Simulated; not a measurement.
# ScPd, PBEsol: a self-consistent calculation at fixed positions

Program: an electronic-structure code (development build), plane waves with its own PAW datasets. The cell is a known structure type with other elements put in, then strained and with its atoms displaced. It was generated, and needn't be a real material.

## Input

Lengths are in Å, energies in eV and positions fractional. Keys for the starting density, mixing and convergence are left out.

```yaml
crystal:
  lattice:
    - [3.208081, 0.004359, -0.012934]
    - [0.004359, 3.190336, 0.04516]
    - [-0.012934, 0.04516, 3.212975]
  atoms:
    - { symbol: Sc, position: [0.527707, 0.593455, 0.502725] }
    - { symbol: Pd, position: [0.037234, 0.024033, 0.953864] }
kpoints:
  mp_grid: { grid: [6, 6, 6], shift: [0.0, 0.5, 0.5] }
magnetization:
  spin_polarized: false
scf:
  occupations: { method: fermi_dirac }
  lower_state_search: "off"
hamiltonian:
  pseudopotentials: { kind: paw }
  xc: pbesol
basis:
  ecutwfc: 420
```

## Result

- Free energy: -9019.6010 eV per cell, -4509.8005 eV per atom (its zero depends on the PAW datasets)
- Energy extrapolated to zero smearing: -9019.5737 eV per cell
- Valence electrons: 29
- k-points at the start of the run: 108
- Spin: not polarised

Electrons near each atom are the smooth valence density's integral over a sphere (radii in Å: Sc 1.40, Pd 1.40). The spheres may overlap, only waves up to 11 Å⁻¹ are summed, and the values aren't ionic charges.

| Atom | Electrons |
|---|---|
| Sc 1 | 9.81 |
| Pd 2 | 17.49 |

Long-wave Fourier components of the smooth valence density, as its integral over the cell times exp(-iG·r), in electrons:

| h k l | d, Å | Re | Im |
|---|---|---|---|
| 0 0 1 | 3.212 | 5.07 | 3.65 |
| 1 0 0 | 3.208 | 5.36 | -1.69 |
| 0 1 0 | 3.189 | 6.54 | 1.88 |
| 0 1 1 | 2.296 | 12.8 | -1.50 |
| 1 0 -1 | 2.279 | 12.3 | -5.15 |
| 1 1 0 | 2.265 | 11.5 | -6.55 |
| 1 0 1 | 2.261 | 13.3 | -0.41 |
| 1 -1 0 | 2.259 | 13.0 | 1.18 |
| 0 1 -1 | 2.232 | 11.7 | -6.18 |
| 1 -1 -1 | 1.870 | 2.71 | -3.93 |
| 1 1 1 | 1.864 | 3.84 | 1.97 |
| 1 1 -1 | 1.839 | 2.31 | -1.52 |
| 1 -1 1 | 1.826 | 2.85 | -0.09 |
| 0 0 2 | 1.606 | 6.86 | 2.61 |

This state isn't known to be the ground state.
